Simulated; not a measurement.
# Li2Mn2O4, r2SCAN: a self-consistent calculation at fixed positions

Program: an electronic-structure code (development build), plane waves with its own PAW datasets. The cell matches entry 4001898 of the Crystallography Open Database, at 1.014 times its volume per atom.

## Input

Lengths are in Å, energies in eV and positions fractional. Keys for the starting density, mixing and convergence are left out.

```yaml
crystal:
  lattice:
    - [4.59480971, 0.0, 0.0]
    - [0.0, 5.7781691, 0.0]
    - [0.0, 0.0, 2.82077518]
  atoms:
    - { symbol: Li, position: [0.25, 0.1161, 0.25] }
    - { symbol: Li, position: [0.75, 0.8839, 0.75] }
    - { symbol: Mn, position: [0.25, 0.63477, 0.25] }
    - { symbol: Mn, position: [0.75, 0.36523, 0.75] }
    - { symbol: O, position: [0.75, 0.1423, 0.25] }
    - { symbol: O, position: [0.25, 0.8577, 0.75] }
    - { symbol: O, position: [0.75, 0.5993, 0.25] }
    - { symbol: O, position: [0.25, 0.4007, 0.75] }
kpoints:
  mp_grid: { grid: [4, 3, 6], shift: [0.0, 0.0, 0.5] }
magnetization:
  spin_polarized: false
scf:
  occupations: { method: cold, width: 0.0137 }
  lower_state_search: "off"
hamiltonian:
  pseudopotentials: { kind: paw }
  xc: r2scan
basis:
  ecutwfc: 500
```

## Result

- Free energy: -10494.3980 eV per cell, -1311.7997 eV per atom (its zero depends on the PAW datasets)
- Energy extrapolated to zero smearing: -10494.3980 eV per cell
- Valence electrons: 60
- k-points at the start of the run: 18
- Spin: not polarised

Electrons near each atom are the smooth valence density's integral over a sphere (radii in Å: Li 1.40, Mn 1.40, O 0.95). The spheres may overlap, only waves up to 11 Å⁻¹ are summed, and the values aren't ionic charges.

| Atom | Electrons |
|---|---|
| Li 1 | 3.17 |
| Li 2 | 3.17 |
| Mn 3 | 15.17 |
| Mn 4 | 15.17 |
| O 5 | 5.73 |
| O 6 | 5.73 |
| O 7 | 5.71 |
| O 8 | 5.71 |

Long-wave Fourier components of the smooth valence density, as its integral over the cell times exp(-iG·r), in electrons:

| h k l | d, Å | Re | Im |
|---|---|---|---|
| 0 1 0 | 5.778 | -15.8 | 0.00 |
| 1 1 0 | 3.596 | 16.2 | 0.00 |
| 1 -1 0 | 3.596 | -16.2 | 0.00 |
| 0 2 0 | 2.889 | -1.18 | 0.00 |
| 0 1 1 | 2.535 | 9.92 | 0.00 |
| 0 1 -1 | 2.535 | -9.92 | 0.00 |
| 1 2 0 | 2.446 | -6.38 | 0.00 |
| 1 -2 0 | 2.446 | 6.38 | 0.00 |
| 1 0 1 | 2.404 | -5.97 | 0.00 |
| 1 0 -1 | 2.404 | 5.97 | 0.00 |
| 2 0 0 | 2.297 | -34.6 | 0.00 |
| 1 1 1 | 2.220 | 7.38 | 0.00 |
| 1 1 -1 | 2.220 | -7.38 | 0.00 |
| 1 -1 1 | 2.220 | 7.38 | 0.00 |

This state isn't known to be the ground state.
